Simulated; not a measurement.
# Sr2Se2Cu2F2, PBE +U with spin-orbit coupling: a self-consistent calculation at fixed positions

Program: an electronic-structure code (development build), plane waves with its own PAW datasets. The cell is a known structure type with other elements put in, then strained and with its atoms displaced. It was generated, and needn't be a real material.

## Input

Lengths are in Å, energies in eV and positions fractional. Keys for the starting density, mixing and convergence are left out.

```yaml
crystal:
  lattice:
    - [4.125682, 0.002265, -0.032498]
    - [0.002265, 4.152748, 0.014538]
    - [-0.071132, 0.031822, 9.169336]
  atoms:
    - { symbol: Sr, position: [0.268886, 0.273708, 0.169343] }
    - { symbol: Sr, position: [0.718518, 0.711811, 0.828818] }
    - { symbol: Se, position: [0.191337, 0.222573, 0.669069] }
    - { symbol: Se, position: [0.731128, 0.736305, 0.327456] }
    - { symbol: Cu, position: [0.247247, 0.757337, 0.998931], spin: 1, spin_axis: [-0.00776, 0.00347, 0.99996] }
    - { symbol: Cu, position: [0.748655, 0.235339, 0.011249], spin: 1, spin_axis: [-0.00776, 0.00347, 0.99996] }
    - { symbol: F, position: [0.245488, 0.787684, 0.479227] }
    - { symbol: F, position: [0.743651, 0.254302, 0.515494] }
kpoints:
  mp_grid: { grid: [4, 4, 2], shift: [0.5, 0.5, 0.0] }
magnetization:
  noncollinear: true
  spin_orbit: true
scf:
  occupations: { method: fermi_dirac }
hamiltonian:
  pseudopotentials: { kind: paw_fr }
  xc: pbe
  hubbard:
    sites: [{ species: Cu, l: d, u_eff: 3.49 }]
    projectors: all-electron-ortho-atomic
basis:
  ecutwfc: 420
```

## Result

- Free energy: -32890.4238 eV per cell, -4111.3030 eV per atom (its zero depends on the PAW datasets)
- Energy extrapolated to zero smearing: -32890.3055 eV per cell
- Valence electrons: 104
- k-points at the start of the run: 32
- Spin: spinor wavefunctions, with every site's spin moment under 0.01 μB

Electrons near each atom are the smooth valence density's integral over a sphere (radii in Å: Sr 1.40, Se 1.40, Cu 1.40, F 0.96). The spheres may overlap, only waves up to 11 Å⁻¹ are summed, and the values aren't ionic charges.

| Atom | Electrons |
|---|---|
| Sr 1 | 8.33 |
| Sr 2 | 8.25 |
| Se 3 | 14.64 |
| Se 4 | 14.64 |
| Cu 5 | 18.58 |
| Cu 6 | 18.58 |
| F 7 | 6.54 |
| F 8 | 6.54 |

Eigenvalues of the Hubbard occupation matrices (spin and orbital together):

- Cu 5 3d: 0.98 0.98 0.99 0.99 0.99 0.99 0.99 0.99 0.99 0.99
- Cu 6 3d: 0.98 0.98 0.99 0.99 0.99 0.99 0.99 0.99 0.99 0.99

Long-wave Fourier components of the smooth valence density, as its integral over the cell times exp(-iG·r), in electrons:

| h k l | d, Å | Re | Im |
|---|---|---|---|
| 0 0 1 | 9.168 | 17.2 | -1.52 |
| 0 0 2 | 4.584 | 24.0 | -2.14 |
| 0 1 0 | 4.153 | 2.18 | -0.07 |
| 1 0 0 | 4.125 | 1.18 | 0.69 |
| 0 1 1 | 3.793 | 10.8 | 2.36 |
| 1 0 -1 | 3.784 | -12.8 | -5.06 |
| 0 1 -1 | 3.773 | -12.1 | -1.70 |
| 1 0 1 | 3.740 | 8.57 | 4.52 |
| 1 0 -2 | 3.091 | 20.4 | 3.65 |
| 0 1 2 | 3.088 | -27.1 | -3.02 |
| 0 1 -2 | 3.067 | 34.2 | 1.92 |
| 0 0 3 | 3.056 | 31.0 | -2.76 |
| 1 0 2 | 3.043 | -21.2 | -5.40 |
| 1 1 0 | 2.928 | 11.6 | -8.35 |

This state isn't known to be the ground state.
